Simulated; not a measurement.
# TlAlF4, PBE: a self-consistent calculation at fixed positions

Program: an electronic-structure code (development build), plane waves with its own PAW datasets. The cell is disordered. It was generated, and needn't be a real material.

## Input

Lengths are in Å, energies in eV and positions fractional. Keys for the starting density, mixing and convergence are left out.

```yaml
crystal:
  lattice:
    - [4.025714, 0.849895, 0.363745]
    - [0.519631, 5.659818, 0.732382]
    - [0.216694, 0.190828, 4.048237]
  atoms:
    - { symbol: Tl, position: [0.835093, 0.806747, 0.775376] }
    - { symbol: Al, position: [0.24458, 0.097225, 0.245492] }
    - { symbol: F, position: [0.792213, 0.384587, 0.561423] }
    - { symbol: F, position: [0.333605, 0.345097, 0.703906] }
    - { symbol: F, position: [0.139618, 0.535489, 0.295164] }
    - { symbol: F, position: [0.704848, 0.386797, 0.053979] }
kpoints:
  mp_grid: { grid: [5, 4, 5], shift: [0.5, 0.5, 0.5] }
magnetization:
  spin_polarized: false
scf:
  occupations: { method: fermi_dirac, width: 0.0254 }
  lower_state_search: "off"
hamiltonian:
  pseudopotentials: { kind: paw }
  xc: pbe
basis:
  ecutwfc: 420
```

## Result

- Free energy: -15207.3725 eV per cell, -2534.5621 eV per atom (its zero depends on the PAW datasets)
- Energy extrapolated to zero smearing: -15207.3659 eV per cell
- Valence electrons: 44
- k-points at the start of the run: 50
- Spin: not polarised

Electrons near each atom are the smooth valence density's integral over a sphere (radii in Å: Tl 1.40, Al 1.40, F 0.96). The spheres may overlap, only waves up to 11 Å⁻¹ are summed, and the values aren't ionic charges.

| Atom | Electrons |
|---|---|
| Tl 1 | 11.09 |
| Al 2 | 1.46 |
| F 3 | 6.49 |
| F 4 | 6.56 |
| F 5 | 6.59 |
| F 6 | 6.54 |

Long-wave Fourier components of the smooth valence density, as its integral over the cell times exp(-iG·r), in electrons:

| h k l | d, Å | Re | Im |
|---|---|---|---|
| 0 1 0 | 5.406 | -14.9 | -3.75 |
| 0 0 1 | 3.972 | -1.89 | 7.88 |
| 1 0 0 | 3.916 | 5.09 | 8.23 |
| 1 1 0 | 3.711 | -3.29 | 8.00 |
| 0 1 1 | 3.442 | 1.27 | 6.49 |
| 1 1 1 | 3.019 | -2.22 | -4.86 |
| 0 1 -1 | 3.005 | 3.33 | -2.30 |
| 1 0 1 | 2.942 | -8.21 | 2.03 |
| 1 -1 0 | 2.815 | 0.94 | -5.33 |
| 0 2 0 | 2.703 | -0.33 | 16.5 |
| 1 0 -1 | 2.657 | 2.77 | 4.76 |
| 1 2 0 | 2.596 | -9.05 | -6.29 |
| 1 1 -1 | 2.483 | 6.06 | 3.65 |
| 1 2 1 | 2.409 | -5.98 | -2.63 |

This state isn't known to be the ground state.
